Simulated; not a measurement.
# CaMg2Sb2BiNaF6, a composed functional: a self-consistent calculation at fixed positions

Program: an electronic-structure code (development build), plane waves with its own PAW datasets. The cell is a stack of two films. It was generated, and needn't be a real material.

## Input

Lengths are in Å, energies in eV and positions fractional. Keys for the starting density, mixing and convergence are left out.

```yaml
crystal:
  lattice:
    - [7.686896, -0.118883, 0.086905]
    - [-0.551642, -4.836947, -0.011295]
    - [0.096152, 0.006856, 8.545211]
  atoms:
    - { symbol: Ca, position: [0.246118, 0.01159, 0.373886] }
    - { symbol: Mg, position: [0.02057, 0.395069, 0.061765] }
    - { symbol: Mg, position: [0.661113, 0.255402, 0.23961] }
    - { symbol: Sb, position: [0.506118, 0.64155, 0.335906] }
    - { symbol: Sb, position: [0.968172, 0.362336, 0.40923] }
    - { symbol: Bi, position: [0.653616, 0.730342, 0.788722] }
    - { symbol: Na, position: [0.15427, 0.19969, 0.790404] }
    - { symbol: F, position: [0.952648, 0.629742, 0.857] }
    - { symbol: F, position: [0.786809, 0.011622, 0.712012] }
    - { symbol: F, position: [0.721032, 0.545614, 0.610236] }
    - { symbol: F, position: [0.36478, 0.855011, 0.732626] }
    - { symbol: F, position: [0.517856, 0.475916, 0.87837] }
    - { symbol: F, position: [0.180823, 0.434246, 0.550619] }
kpoints:
  mp_grid: { grid: [3, 4, 2], shift: [0.0, 0.0, 0.0] }
magnetization:
  spin_polarized: false
scf:
  occupations: { method: fermi_dirac }
  lower_state_search: "off"
hamiltonian:
  pseudopotentials: { kind: paw }
  xc: { exchange: r2scan, correlation: pbe }
basis:
  ecutwfc: 500
```

## Result

- Free energy: -37423.4767 eV per cell, -2878.7290 eV per atom (its zero depends on the PAW datasets)
- Energy extrapolated to zero smearing: -37423.3995 eV per cell
- Valence electrons: 126
- k-points at the start of the run: 14
- Spin: not polarised

Electrons near each atom are the smooth valence density's integral over a sphere (radii in Å: Ca 1.40, Mg 1.40, Sb 1.40, Bi 1.40, Na 1.40, F 0.96). The spheres may overlap, only waves up to 11 Å⁻¹ are summed, and the values aren't ionic charges.

| Atom | Electrons |
|---|---|
| Ca 1 | 8.39 |
| Mg 2 | 8.72 |
| Mg 3 | 8.94 |
| Sb 4 | 13.18 |
| Sb 5 | 13.09 |
| Bi 6 | 14.30 |
| Na 7 | 8.15 |
| F 8 | 6.71 |
| F 9 | 6.95 |
| F 10 | 6.85 |
| F 11 | 6.69 |
| F 12 | 6.98 |
| F 13 | 6.75 |

Long-wave Fourier components of the smooth valence density, as its integral over the cell times exp(-iG·r), in electrons:

| h k l | d, Å | Re | Im |
|---|---|---|---|
| 0 0 1 | 8.544 | -15.5 | 12.6 |
| 1 0 0 | 7.649 | -0.33 | 9.88 |
| 1 0 1 | 5.763 | -5.10 | 5.66 |
| 1 0 -1 | 5.637 | 6.32 | 4.25 |
| 0 1 0 | 4.845 | -26.0 | -2.08 |
| 1 -1 0 | 4.287 | 3.97 | 16.7 |
| 0 0 2 | 4.272 | -25.9 | 27.4 |
| 0 1 -1 | 4.218 | 18.4 | -3.96 |
| 0 1 1 | 4.210 | -18.0 | 6.97 |
| 1 1 0 | 3.923 | -12.1 | -35.8 |
| 1 -1 1 | 3.854 | 0.31 | 13.6 |
| 2 0 0 | 3.825 | 7.17 | -17.2 |
| 1 -1 -1 | 3.810 | 4.26 | -25.8 |
| 1 0 2 | 3.765 | 28.1 | -18.1 |

This state isn't known to be the ground state.
